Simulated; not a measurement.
# F8Cd2W2, BLYP: a self-consistent calculation at fixed positions

Program: an electronic-structure code (development build), plane waves with its own PAW datasets. The cell is a known structure type with other elements put in, at an estimated volume. It was generated, and needn't be a real material.

## Input

Lengths are in Å, energies in eV and positions fractional. Keys for the starting density, mixing and convergence are left out.

```yaml
crystal:
  lattice:
    - [0.0, 5.510838, 0.0]
    - [5.510838, 0.0, 0.0]
    - [2.755419, 2.755419, -5.963857]
  atoms:
    - { symbol: F, position: [0.235, 0.345, 0.81] }
    - { symbol: F, position: [0.095, 0.205, 0.31] }
    - { symbol: F, position: [0.955, 0.845, 0.81] }
    - { symbol: F, position: [0.595, 0.485, 0.31] }
    - { symbol: F, position: [0.515, 0.905, 0.69] }
    - { symbol: F, position: [0.655, 0.045, 0.19] }
    - { symbol: F, position: [0.795, 0.405, 0.69] }
    - { symbol: F, position: [0.155, 0.765, 0.19] }
    - { symbol: Cd, position: [0.5, 0.5, 0.0] }
    - { symbol: Cd, position: [0.25, 0.75, 0.5] }
    - { symbol: W, position: [0.0, 0.0, 0.0] }
    - { symbol: W, position: [0.75, 0.25, 0.5] }
kpoints:
  mp_grid: { grid: [4, 4, 3], shift: [0.0, 0.0, 0.0] }
magnetization:
  spin_polarized: false
scf:
  occupations: { method: gaussian, width: 0.1866 }
  lower_state_search: "off"
hamiltonian:
  pseudopotentials: { kind: paw }
  xc: blyp
basis:
  ecutwfc: 420
```

## Result

- Free energy: -43838.8546 eV per cell, -3653.2379 eV per atom (its zero depends on the PAW datasets)
- Energy extrapolated to zero smearing: -43838.7024 eV per cell
- Valence electrons: 124
- k-points at the start of the run: 26
- Spin: not polarised

Electrons near each atom are the smooth valence density's integral over a sphere (radii in Å: F 0.96, Cd 1.40, W 1.40). The spheres may overlap, only waves up to 11 Å⁻¹ are summed, and the values aren't ionic charges.

| Atom | Electrons |
|---|---|
| F 1 | 6.73 |
| F 2 | 6.73 |
| F 3 | 6.73 |
| F 4 | 6.73 |
| F 5 | 6.73 |
| F 6 | 6.73 |
| F 7 | 6.73 |
| F 8 | 6.73 |
| Cd 9 | 18.59 |
| Cd 10 | 18.59 |
| W 11 | 12.76 |
| W 12 | 12.76 |

Long-wave Fourier components of the smooth valence density, as its integral over the cell times exp(-iG·r), in electrons:

| h k l | d, Å | Re | Im |
|---|---|---|---|
| 0 1 0 | 5.003 | -4.27 | 4.27 |
| 0 1 1 | 5.003 | -4.27 | -4.27 |
| 1 0 0 | 5.003 | -4.27 | -4.27 |
| 1 0 1 | 5.003 | -4.27 | 4.27 |
| 1 1 0 | 3.262 | 44.2 | 0.00 |
| 1 1 2 | 3.262 | 44.2 | 0.00 |
| 1 -1 1 | 3.262 | 44.2 | 0.00 |
| 1 -1 -1 | 3.262 | 44.2 | 0.00 |
| 0 1 2 | 3.224 | -0.79 | 0.79 |
| 0 1 -1 | 3.224 | -0.79 | -0.79 |
| 1 0 2 | 3.224 | -0.79 | -0.79 |
| 1 0 -1 | 3.224 | -0.79 | 0.79 |
| 0 0 2 | 2.982 | 9.86 | 0.00 |
| 0 2 1 | 2.755 | 14.1 | 0.00 |

This state isn't known to be the ground state.
